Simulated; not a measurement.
# Ga4O6, a composed functional: a self-consistent calculation at fixed positions

Program: an electronic-structure code (development build), plane waves with its own PAW datasets. The cell is strained, with displaced atoms. It was generated, and needn't be a real material.

## Input

Lengths are in Å, energies in eV and positions fractional. Keys for the starting density, mixing and convergence are left out.

```yaml
crystal:
  lattice:
    - [2.439407, 4.404759, -0.040648]
    - [-2.508897, 4.444879, 0.034802]
    - [-2.55354, 1.491963, 4.490971]
  atoms:
    - { symbol: Ga, position: [0.338468, 0.325904, 0.037586] }
    - { symbol: Ga, position: [0.167464, 0.701305, 0.43666] }
    - { symbol: Ga, position: [0.679581, 0.630419, 0.973284] }
    - { symbol: Ga, position: [0.897517, 0.25476, 0.60055] }
    - { symbol: O, position: [0.579945, 0.213358, 0.719794] }
    - { symbol: O, position: [0.273215, 0.773902, 0.768665] }
    - { symbol: O, position: [0.913141, 0.556746, 0.740529] }
    - { symbol: O, position: [0.504395, 0.753617, 0.255446] }
    - { symbol: O, position: [0.737994, 0.206976, 0.239817] }
    - { symbol: O, position: [0.061586, 0.477403, 0.260177] }
kpoints:
  mp_grid: { grid: [3, 3, 2], shift: [0, 0, 0] }
magnetization:
  spin_polarized: false
scf:
  occupations: { method: fermi_dirac }
hamiltonian:
  pseudopotentials: { kind: paw }
  xc:
    exchange: hjs_pbesol
    correlation: pbesol
    exx: { coeff: 0.172, omega: 0.223 }
basis:
  ecutwfc: 420
```

## Result

The hybrid ran on the mesh above. Its free energy and density were then corrected to a 5×5×4 mesh, by adding the change that a PBEsol run showed between the two meshes.

- Free energy: -18379.6991 eV per cell, -1837.9699 eV per atom (its zero depends on the PAW datasets)
- Valence electrons: 88
- k-points at the start of the run: 10
- Spin: not polarised

Electrons near each atom are the smooth valence density's integral over a sphere (radii in Å: Ga 1.40, O 0.95). The spheres may overlap, only waves up to 11 Å⁻¹ are summed, and the values aren't ionic charges.

| Atom | Electrons |
|---|---|
| Ga 1 | 12.92 |
| Ga 2 | 12.57 |
| Ga 3 | 13.81 |
| Ga 4 | 13.10 |
| O 5 | 5.78 |
| O 6 | 5.86 |
| O 7 | 5.83 |
| O 8 | 5.75 |
| O 9 | 5.83 |
| O 10 | 5.78 |

Long-wave Fourier components of the smooth valence density, as its integral over the cell times exp(-iG·r), in electrons:

| h k l | d, Å | Re | Im |
|---|---|---|---|
| 0 0 1 | 4.453 | 1.53 | 1.28 |
| 1 1 0 | 4.202 | 4.73 | -1.20 |
| 0 1 1 | 4.166 | -3.87 | 0.46 |
| 1 0 0 | 4.051 | 1.72 | 1.33 |
| 1 1 1 | 3.686 | -11.4 | 1.11 |
| 1 0 -1 | 3.654 | -12.6 | -0.24 |
| 0 1 0 | 3.601 | -20.6 | -0.73 |
| 0 1 2 | 2.682 | -27.7 | -1.19 |
| 1 1 -1 | 2.668 | -21.2 | -4.00 |
| 1 0 1 | 2.601 | -22.6 | 5.33 |
| 1 2 1 | 2.551 | 23.8 | 1.73 |
| 2 1 0 | 2.516 | 20.1 | -3.14 |
| 1 -1 -1 | 2.473 | 18.5 | -3.82 |
| 1 0 -2 | 2.296 | -7.59 | -3.37 |

This state isn't known to be the ground state.
